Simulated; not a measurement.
# OsF3, r2SCAN: a self-consistent calculation at fixed positions

Program: an electronic-structure code (development build), plane waves with its own PAW datasets. The system is an isolated atom, molecule or cluster in a periodic box.

## Input

Lengths are in Å, energies in eV and positions fractional. Keys for the starting density, mixing and convergence are left out.

```yaml
crystal:
  lattice:
    - [15.138781, 0.0, 0.0]
    - [0.0, 15.138781, 0.0]
    - [0.0, 0.0, 15.138781]
  atoms:
    - { symbol: Os, position: [0.5, 0.5, 0.5] }
    - { symbol: F, position: [0.625994233, 0.5, 0.5] }
    - { symbol: F, position: [0.437002883, 0.609114207, 0.5] }
    - { symbol: F, position: [0.437002883, 0.390885793, 0.5] }
kpoints:
  mp_grid: { grid: [1, 1, 1], shift: [0.0, 0.0, 0.0] }
magnetization:
  spin_polarized: false
scf:
  occupations: { method: gaussian, width: 0.0241 }
  lower_state_search: "off"
hamiltonian:
  pseudopotentials: { kind: paw }
  xc: r2scan
basis:
  ecutwfc: 500
```

## Result

- Free energy: -13820.3626 eV per cell, -3455.0907 eV per atom (its zero depends on the PAW datasets)
- Energy extrapolated to zero smearing: -13820.3518 eV per cell
- Valence electrons: 37
- k-points at the start of the run: 1
- Spin: not polarised

Electrons near each atom are the smooth valence density's integral over a sphere (radii in Å: Os 1.40, F 0.96). The spheres may overlap, only waves up to 11 Å⁻¹ are summed, and the values aren't ionic charges.

| Atom | Electrons |
|---|---|
| Os 1 | 14.79 |
| F 2 | 6.66 |
| F 3 | 6.66 |
| F 4 | 6.66 |

Long-wave Fourier components of the smooth valence density, as its integral over the cell times exp(-iG·r), in electrons:

| h k l | d, Å | Re | Im |
|---|---|---|---|
| 0 0 1 | 15.139 | -36.3 | 0.00 |
| 0 1 0 | 15.139 | -33.2 | 0.00 |
| 1 0 0 | 15.139 | -33.2 | -0.42 |
| 0 1 1 | 10.705 | 32.6 | 0.00 |
| 0 1 -1 | 10.705 | 32.6 | 0.00 |
| 1 0 1 | 10.705 | 32.6 | 0.42 |
| 1 0 -1 | 10.705 | 32.6 | 0.42 |
| 1 1 0 | 10.705 | 29.7 | -0.81 |
| 1 -1 0 | 10.705 | 29.7 | -0.81 |
| 1 1 1 | 8.740 | -29.1 | 0.80 |
| 1 1 -1 | 8.740 | -29.1 | 0.80 |
| 1 -1 1 | 8.740 | -29.1 | 0.80 |
| 1 -1 -1 | 8.740 | -29.1 | 0.80 |
| 0 0 2 | 7.569 | 34.4 | 0.00 |

This state isn't known to be the ground state.
